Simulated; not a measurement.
# Rb4Se6Ge2, a composed functional: a self-consistent calculation at fixed positions

Program: an electronic-structure code (development build), plane waves with its own PAW datasets. The cell is disordered. It was generated, and needn't be a real material.

## Input

Lengths are in Å, energies in eV and positions fractional. Keys for the starting density, mixing and convergence are left out.

```yaml
crystal:
  lattice:
    - [8.785727, 0.860582, 0.263166]
    - [-0.248005, 7.326926, 1.135109]
    - [-0.840291, -0.957941, 6.326246]
  atoms:
    - { symbol: Rb, position: [0.806309, 0.171731, 0.544462] }
    - { symbol: Rb, position: [0.215461, 0.266571, 0.061933] }
    - { symbol: Se, position: [0.457897, 0.735105, 0.586486] }
    - { symbol: Se, position: [0.003881, 0.920845, 0.185463] }
    - { symbol: Ge, position: [0.694826, 0.603947, 0.378015] }
    - { symbol: Ge, position: [0.703301, 0.089645, 0.029429] }
    - { symbol: Se, position: [0.744323, 0.780783, 0.795869] }
    - { symbol: Se, position: [0.864965, 0.467943, 0.078582] }
    - { symbol: Rb, position: [0.369774, 0.755945, 0.071864] }
    - { symbol: Rb, position: [0.094914, 0.57496, 0.540305] }
    - { symbol: Se, position: [0.589915, 0.445794, 0.833659] }
    - { symbol: Se, position: [0.180807, 0.012756, 0.6218] }
kpoints:
  mp_grid: { grid: [2, 3, 3], shift: [0.5, 0.5, 0.0] }
magnetization:
  spin_polarized: false
scf:
  occupations: { method: methfessel_paxton, width: 0.0236 }
  lower_state_search: "off"
hamiltonian:
  pseudopotentials: { kind: paw }
  xc:
    exchange: { pbe: { weight: 1.0, kappa: 0.724, mu: 0.2359 } }
    correlation: lda
basis:
  ecutwfc: 420
```

## Result

- Free energy: -55031.6983 eV per cell, -4585.9749 eV per atom (its zero depends on the PAW datasets)
- Energy extrapolated to zero smearing: -55031.6985 eV per cell
- Valence electrons: 160
- k-points at the start of the run: 9
- Spin: not polarised

Electrons near each atom are the smooth valence density's integral over a sphere (radii in Å: Rb 1.40, Se 1.40, Ge 1.40). The spheres may overlap, only waves up to 11 Å⁻¹ are summed, and the values aren't ionic charges.

| Atom | Electrons |
|---|---|
| Rb 1 | 7.47 |
| Rb 2 | 7.45 |
| Se 3 | 14.89 |
| Se 4 | 14.80 |
| Ge 5 | 12.50 |
| Ge 6 | 12.47 |
| Se 7 | 14.81 |
| Se 8 | 14.91 |
| Rb 9 | 7.47 |
| Rb 10 | 7.46 |
| Se 11 | 14.83 |
| Se 12 | 14.85 |

Long-wave Fourier components of the smooth valence density, as its integral over the cell times exp(-iG·r), in electrons:

| h k l | d, Å | Re | Im |
|---|---|---|---|
| 1 0 0 | 8.752 | 1.11 | 31.1 |
| 0 1 0 | 7.401 | -1.90 | 25.2 |
| 0 0 1 | 6.410 | 9.46 | 10.8 |
| 1 1 0 | 5.854 | 16.8 | -32.4 |
| 1 0 -1 | 5.482 | 3.80 | 43.9 |
| 1 -1 0 | 5.468 | 19.2 | -8.14 |
| 1 0 1 | 4.908 | 4.65 | -4.10 |
| 0 1 1 | 4.883 | -8.14 | -18.2 |
| 0 1 -1 | 4.808 | 2.52 | -17.8 |
| 1 1 -1 | 4.469 | -11.2 | 19.6 |
| 2 0 0 | 4.376 | -19.3 | -15.6 |
| 1 -1 -1 | 4.344 | -0.29 | -14.0 |
| 1 1 1 | 4.189 | 1.71 | 18.8 |
| 1 -1 1 | 3.998 | -8.76 | 4.59 |

This state isn't known to be the ground state.
